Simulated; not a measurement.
# LaAs, PBE: a self-consistent calculation at fixed positions

Program: an electronic-structure code (development build), plane waves with its own PAW datasets. The cell is a known structure type with other elements put in, then strained and with its atoms displaced. It was generated, and needn't be a real material.

## Input

Lengths are in Å, energies in eV and positions fractional. Keys for the starting density, mixing and convergence are left out.

```yaml
crystal:
  lattice:
    - [0.004785, 2.998039, 2.993598]
    - [3.000496, -0.003337, 3.00172]
    - [2.995083, 3.000748, 0.002076]
  atoms:
    - { symbol: La, position: [0.008344, 0.009731, 0.974367] }
    - { symbol: As, position: [0.50963, 0.504075, 0.483878] }
kpoints:
  mp_grid: { grid: [5, 5, 5], shift: [0.0, 0.5, 0.0] }
magnetization:
  spin_polarized: false
scf:
  occupations: { method: fermi_dirac }
  lower_state_search: "off"
hamiltonian:
  pseudopotentials: { kind: paw }
  xc: pbe
basis:
  ecutwfc: 420
```

## Result

- Free energy: -11109.2364 eV per cell, -5554.6182 eV per atom (its zero depends on the PAW datasets)
- Energy extrapolated to zero smearing: -11109.2326 eV per cell
- Valence electrons: 26
- k-points at the start of the run: 63
- Spin: not polarised

Electrons near each atom are the smooth valence density's integral over a sphere (radii in Å: La 1.40, As 1.40). The spheres may overlap, only waves up to 11 Å⁻¹ are summed, and the values aren't ionic charges.

| Atom | Electrons |
|---|---|
| La 1 | 8.25 |
| As 2 | 14.27 |

Long-wave Fourier components of the smooth valence density, as its integral over the cell times exp(-iG·r), in electrons:

| h k l | d, Å | Re | Im |
|---|---|---|---|
| 0 1 0 | 3.468 | -6.09 | -0.03 |
| 1 1 1 | 3.463 | -6.09 | 0.07 |
| 0 0 1 | 3.460 | -6.10 | -0.32 |
| 1 0 0 | 3.455 | -6.08 | 0.41 |
| 1 0 1 | 3.001 | 14.1 | 0.84 |
| 1 1 0 | 2.997 | 14.0 | -1.32 |
| 0 1 1 | 2.995 | 14.1 | 1.16 |
| 0 1 -1 | 2.123 | 9.21 | -1.35 |
| 1 2 1 | 2.122 | 9.30 | -0.10 |
| 1 -1 0 | 2.120 | 9.29 | -0.25 |
| 1 1 2 | 2.120 | 9.19 | 1.24 |
| 2 1 1 | 2.118 | 9.27 | -0.35 |
| 1 0 -1 | 2.115 | 9.12 | -1.58 |
| 1 -1 1 | 1.811 | -5.43 | -0.26 |

This state isn't known to be the ground state.
